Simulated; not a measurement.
# Mn2Sn2O6, r2SCAN with spin-orbit coupling: a self-consistent calculation at fixed positions

Program: an electronic-structure code (development build), plane waves with its own PAW datasets. The cell matches entry 1004021 of the Crystallography Open Database, at 0.994 times its volume per atom.

## Input

Lengths are in Å, energies in eV and positions fractional. Keys for the starting density, mixing and convergence are left out.

```yaml
crystal:
  lattice:
    - [0.0, -3.023014, 4.410379]
    - [2.495815, -1.705726, -4.410379]
    - [3.231782, 1.705726, 4.410379]
  atoms:
    - { symbol: Mn, position: [0.6383, 0.3617, 0.0851] }
    - { symbol: Mn, position: [0.3617, 0.6383, 0.9149] }
    - { symbol: Sn, position: [0.8488, 0.1512, 0.4536] }
    - { symbol: Sn, position: [0.1512, 0.8488, 0.5464] }
    - { symbol: O, position: [0.04, 0.557, 0.744] }
    - { symbol: O, position: [0.443, 0.227, 0.744] }
    - { symbol: O, position: [0.773, 0.96, 0.744] }
    - { symbol: O, position: [0.96, 0.443, 0.256] }
    - { symbol: O, position: [0.557, 0.773, 0.256] }
    - { symbol: O, position: [0.227, 0.04, 0.256] }
kpoints:
  mp_grid: { grid: [4, 4, 4], shift: [0.0, 0.0, 0.5] }
magnetization:
  noncollinear: true
  spin_orbit: true
scf:
  occupations: { method: fermi_dirac }
hamiltonian:
  pseudopotentials: { kind: paw_fr }
  xc: r2scan
basis:
  ecutwfc: 500
```

## Result

- Free energy: -23269.8904 eV per cell, -2326.9890 eV per atom (its zero depends on the PAW datasets)
- Energy extrapolated to zero smearing: -23269.7025 eV per cell
- Valence electrons: 94
- k-points at the start of the run: 64 (the crystal's symmetry wasn't imposed)
- Spin: spinor wavefunctions, with every site's spin moment under 0.01 μB

Electrons near each atom are the smooth valence density's integral over a sphere (radii in Å: Mn 1.40, Sn 1.40, O 0.95). The spheres may overlap, only waves up to 11 Å⁻¹ are summed, and the values aren't ionic charges.

| Atom | Electrons |
|---|---|
| Mn 1 | 14.20 |
| Mn 2 | 14.20 |
| Sn 3 | 12.68 |
| Sn 4 | 12.68 |
| O 5 | 5.74 |
| O 6 | 5.74 |
| O 7 | 5.74 |
| O 8 | 5.74 |
| O 9 | 5.74 |
| O 10 | 5.74 |

Long-wave Fourier components of the smooth valence density, as its integral over the cell times exp(-iG·r), in electrons:

| h k l | d, Å | Re | Im |
|---|---|---|---|
| 0 0 1 | 4.824 | -0.06 | 0.00 |
| 1 0 0 | 4.410 | -2.05 | 0.00 |
| 0 1 0 | 4.410 | -2.05 | 0.00 |
| 1 -1 1 | 4.410 | -2.05 | 0.00 |
| 0 1 -1 | 3.900 | -14.2 | 0.00 |
| 1 0 1 | 3.900 | -14.2 | 0.00 |
| 1 -1 0 | 3.900 | -14.2 | 0.00 |
| 1 0 -1 | 2.851 | -27.8 | 0.00 |
| 0 1 1 | 2.851 | -27.8 | 0.00 |
| 1 -1 2 | 2.851 | -27.8 | 0.00 |
| 1 1 0 | 2.674 | 22.2 | 0.00 |
| 2 -1 1 | 2.674 | 22.2 | 0.00 |
| 1 -2 1 | 2.674 | 22.2 | 0.00 |
| 0 1 -2 | 2.454 | 5.93 | 0.00 |

A later search on this cell and these settings reached a lower state, so the state above isn't the ground state.
